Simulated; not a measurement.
# RbN2F7Cr, a composed functional: a self-consistent calculation at fixed positions

Program: an electronic-structure code (development build), plane waves with its own PAW datasets. The cell is a crystal's, with a point defect. It was generated, and needn't be a real material.

## Input

Lengths are in Å, energies in eV and positions fractional. Keys for the starting density, mixing and convergence are left out.

```yaml
crystal:
  lattice:
    - [6.143099, -0.075119, 0.028184]
    - [-0.048526, 4.000727, 0.042996]
    - [-2.623908, 0.091392, 5.783445]
  atoms:
    - { symbol: Rb, position: [0.504602, 0.499697, 0.001588] }
    - { symbol: "N", position: [0.19719, 0.978172, 0.311465] }
    - { symbol: "N", position: [0.788141, 0.024766, 0.673559] }
    - { symbol: F, position: [0.539452, 0.013667, 0.333519] }
    - { symbol: F, position: [0.486769, 0.993809, 0.675226] }
    - { symbol: F, position: [0.170457, 0.998284, 0.946289] }
    - { symbol: F, position: [0.839016, 0.980169, 0.048723] }
    - { symbol: F, position: [0.217821, 0.489512, 0.300854] }
    - { symbol: F, position: [0.807024, 0.538402, 0.716969] }
    - { symbol: F, position: [0.991544, 0.889651, 0.503375] }
    - { symbol: Cr, position: [0.975017, 0.468615, 0.569351] }
kpoints:
  mp_grid: { grid: [3, 5, 3], shift: [0.0, 0.0, 0.0] }
magnetization:
  spin_polarized: false
scf:
  occupations: { method: gaussian, width: 0.2465 }
  lower_state_search: "off"
hamiltonian:
  pseudopotentials: { kind: paw }
  xc: { exchange: slater, correlation: pbe }
basis:
  ecutwfc: 420
```

## Result

- Free energy: -12632.3591 eV per cell, -1148.3963 eV per atom (its zero depends on the PAW datasets)
- Energy extrapolated to zero smearing: -12632.1290 eV per cell
- Valence electrons: 82
- k-points at the start of the run: 23
- Spin: not polarised

Electrons near each atom are the smooth valence density's integral over a sphere (radii in Å: Rb 1.40, N 1.02, F 0.96, Cr 1.40). The spheres may overlap, only waves up to 11 Å⁻¹ are summed, and the values aren't ionic charges.

| Atom | Electrons |
|---|---|
| Rb 1 | 7.47 |
| N 2 | 3.92 |
| N 3 | 4.09 |
| F 4 | 6.47 |
| F 5 | 6.48 |
| F 6 | 6.49 |
| F 7 | 6.47 |
| F 8 | 6.46 |
| F 9 | 6.66 |
| F 10 | 6.67 |
| Cr 11 | 14.21 |

Long-wave Fourier components of the smooth valence density, as its integral over the cell times exp(-iG·r), in electrons:

| h k l | d, Å | Re | Im |
|---|---|---|---|
| 0 0 1 | 5.794 | -11.0 | 5.50 |
| 1 0 0 | 5.606 | 11.1 | 3.09 |
| 1 0 -1 | 5.238 | 1.43 | -7.56 |
| 0 1 0 | 3.999 | 8.26 | 3.25 |
| 1 0 1 | 3.395 | -22.0 | 2.74 |
| 0 1 1 | 3.324 | 4.73 | -4.74 |
| 1 -1 0 | 3.277 | -6.04 | -2.96 |
| 0 1 -1 | 3.259 | 5.75 | 2.49 |
| 1 1 0 | 3.235 | -7.95 | 2.64 |
| 1 -1 -1 | 3.228 | 11.1 | 5.79 |
| 1 0 -2 | 3.152 | -1.66 | 8.67 |
| 1 1 -1 | 3.131 | 7.17 | 3.41 |
| 2 0 -1 | 3.061 | -4.58 | -7.08 |
| 0 0 2 | 2.897 | 5.11 | -6.02 |

This state isn't known to be the ground state.
